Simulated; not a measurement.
# Zr2CuO6W, a composed functional +U: a self-consistent calculation at fixed positions

Program: an electronic-structure code (development build), plane waves with its own PAW datasets. The cell is a known structure type with other elements put in, at an estimated volume. It was generated, and needn't be a real material.

## Input

Lengths are in Å, energies in eV and positions fractional. Keys for the starting density, mixing and convergence are left out.

```yaml
crystal:
  lattice:
    - [0.0, 5.01209078, 0.0]
    - [5.01209078, 0.0, 0.0]
    - [2.50604489, 2.50604489, -3.88462349]
  atoms:
    - { symbol: Zr, position: [0.75, 0.25, 0.5] }
    - { symbol: Zr, position: [0.25, 0.75, 0.5] }
    - { symbol: Cu, position: [0.0, 0.0, 0.0] }
    - { symbol: O, position: [0.276, 0.276, 0.448] }
    - { symbol: O, position: [0.724, 0.724, 0.552] }
    - { symbol: W, position: [0.5, 0.5, 0.0] }
    - { symbol: O, position: [0.213, 0.289, 0.0] }
    - { symbol: O, position: [0.289, 0.787, 0.0] }
    - { symbol: O, position: [0.787, 0.711, 0.0] }
    - { symbol: O, position: [0.711, 0.213, 0.0] }
kpoints:
  mp_grid: { grid: [4, 4, 5], shift: [0.5, 0.5, 0.0] }
magnetization:
  spin_polarized: false
scf:
  occupations: { method: fermi_dirac, width: 0.0327 }
  lower_state_search: "off"
hamiltonian:
  pseudopotentials: { kind: paw }
  xc:
    exchange: { pbe: { weight: 1.0, kappa: 0.733, mu: 0.2167 } }
    correlation: pbe
  hubbard:
    projectors: all-electron-ortho-atomic
    sites:
      - { species: Cu, l: d, u_eff: 2.84 }
      - { species: W, l: d, u_eff: 1.78 }
basis:
  ecutwfc: 420
```

## Result

- Free energy: -28757.2849 eV per cell, -2875.7285 eV per atom (its zero depends on the PAW datasets)
- Energy extrapolated to zero smearing: -28757.2753 eV per cell
- Valence electrons: 93
- k-points at the start of the run: 40
- Spin: not polarised

Electrons near each atom are the smooth valence density's integral over a sphere (radii in Å: Zr 1.40, Cu 1.40, O 0.95, W 1.40). The spheres may overlap, only waves up to 11 Å⁻¹ are summed, and the values aren't ionic charges.

| Atom | Electrons |
|---|---|
| Zr 1 | 9.93 |
| Zr 2 | 9.93 |
| Cu 3 | 20.74 |
| O 4 | 5.95 |
| O 5 | 5.95 |
| W 6 | 15.89 |
| O 7 | 5.96 |
| O 8 | 5.96 |
| O 9 | 5.96 |
| O 10 | 5.96 |

Eigenvalues of the Hubbard occupation matrices (for one spin):

- Cu 3 3d: 0.86 0.97 0.98 0.98 0.98
- W 6 5d: 0.38 0.41 0.41 0.43 0.43

Long-wave Fourier components of the smooth valence density, as its integral over the cell times exp(-iG·r), in electrons:

| h k l | d, Å | Re | Im |
|---|---|---|---|
| 0 1 0 | 4.212 | 4.90 | 0.00 |
| 1 0 0 | 4.212 | 4.90 | 0.00 |
| 0 1 1 | 4.212 | 4.90 | 0.00 |
| 1 0 1 | 4.212 | 4.90 | 0.00 |
| 0 0 1 | 3.885 | 20.7 | 0.00 |
| 1 -1 0 | 3.544 | 18.9 | 0.00 |
| 1 1 1 | 3.544 | 18.9 | 0.00 |
| 1 1 0 | 2.618 | 21.2 | 0.00 |
| 1 -1 1 | 2.618 | 21.2 | 0.00 |
| 1 -1 -1 | 2.618 | 21.2 | 0.00 |
| 1 1 2 | 2.618 | 21.2 | 0.00 |
| 0 2 1 | 2.506 | 22.3 | 0.00 |
| 2 0 1 | 2.506 | 22.3 | 0.00 |
| 0 1 -1 | 2.301 | 10.8 | 0.00 |

This state isn't known to be the ground state.
